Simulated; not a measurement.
# Cu2O4Rb2, PBE +U: a self-consistent calculation at fixed positions

Program: an electronic-structure code (development build), plane waves with its own PAW datasets. The cell matches entry 1527506 of the Crystallography Open Database, at 0.983 times its volume per atom.

## Input

Lengths are in Å, energies in eV and positions fractional. Keys for the starting density, mixing and convergence are left out.

```yaml
crystal:
  lattice:
    - [2.37632963, 5.97562389, 0.0]
    - [2.37632963, -5.97562389, 0.0]
    - [0.0, 0.0, -5.39894139]
  atoms:
    - { symbol: Cu, position: [0.0, 0.0, 0.75] }
    - { symbol: Cu, position: [0.0, 0.0, 0.25] }
    - { symbol: O, position: [0.104, 0.896, 0.0] }
    - { symbol: O, position: [0.896, 0.104, 0.5] }
    - { symbol: O, position: [0.896, 0.104, 0.0] }
    - { symbol: O, position: [0.104, 0.896, 0.5] }
    - { symbol: Rb, position: [0.308, 0.692, 0.75] }
    - { symbol: Rb, position: [0.692, 0.308, 0.25] }
kpoints:
  mp_grid: { grid: [4, 4, 4], shift: [0.0, 0.0, 0.0] }
magnetization:
  spin_polarized: true
scf:
  occupations: { method: fermi_dirac }
hamiltonian:
  pseudopotentials: { kind: paw }
  xc: pbe
  hubbard:
    projectors: all-electron-ortho-atomic
    sites: [{ species: Cu, l: d, u_eff: 3.19 }]
basis:
  ecutwfc: 420
```

## Result

- Free energy: -22051.0959 eV per cell, -2756.3870 eV per atom (its zero depends on the PAW datasets)
- Energy extrapolated to zero smearing: -22051.0946 eV per cell
- Valence electrons: 80
- k-points at the start of the run: 21
- Spin: collinear, with every site's spin moment under 0.01 μB

Electrons near each atom are the smooth valence density's integral over a sphere (radii in Å: Cu 1.40, O 0.95, Rb 1.40). The spheres may overlap, only waves up to 11 Å⁻¹ are summed, and the values aren't ionic charges.

| Atom | Electrons |
|---|---|
| Cu 1 | 19.88 |
| Cu 2 | 19.88 |
| O 3 | 5.61 |
| O 4 | 5.61 |
| O 5 | 5.61 |
| O 6 | 5.61 |
| Rb 7 | 7.50 |
| Rb 8 | 7.50 |

Long-wave Fourier components of the smooth valence density, as its integral over the cell times exp(-iG·r), in electrons:

| h k l | d, Å | Re | Im |
|---|---|---|---|
| 1 -1 0 | 5.976 | 30.2 | 0.00 |
| 0 1 0 | 4.416 | 45.5 | 0.00 |
| 1 0 0 | 4.416 | 45.5 | 0.00 |
| 1 -1 1 | 4.006 | -7.53 | 0.00 |
| 1 -1 -1 | 4.006 | 7.53 | 0.00 |
| 0 1 1 | 3.418 | -9.15 | 0.00 |
| 0 1 -1 | 3.418 | 9.15 | 0.00 |
| 1 0 1 | 3.418 | 9.15 | 0.00 |
| 1 0 -1 | 3.418 | -9.15 | 0.00 |
| 1 -2 0 | 3.053 | 29.6 | 0.00 |
| 2 -1 0 | 3.053 | 29.6 | 0.00 |
| 2 -2 0 | 2.988 | 14.0 | 0.00 |
| 0 0 2 | 2.700 | -17.8 | 0.00 |
| 1 -2 1 | 2.658 | -3.26 | 0.00 |

This state isn't known to be the ground state.
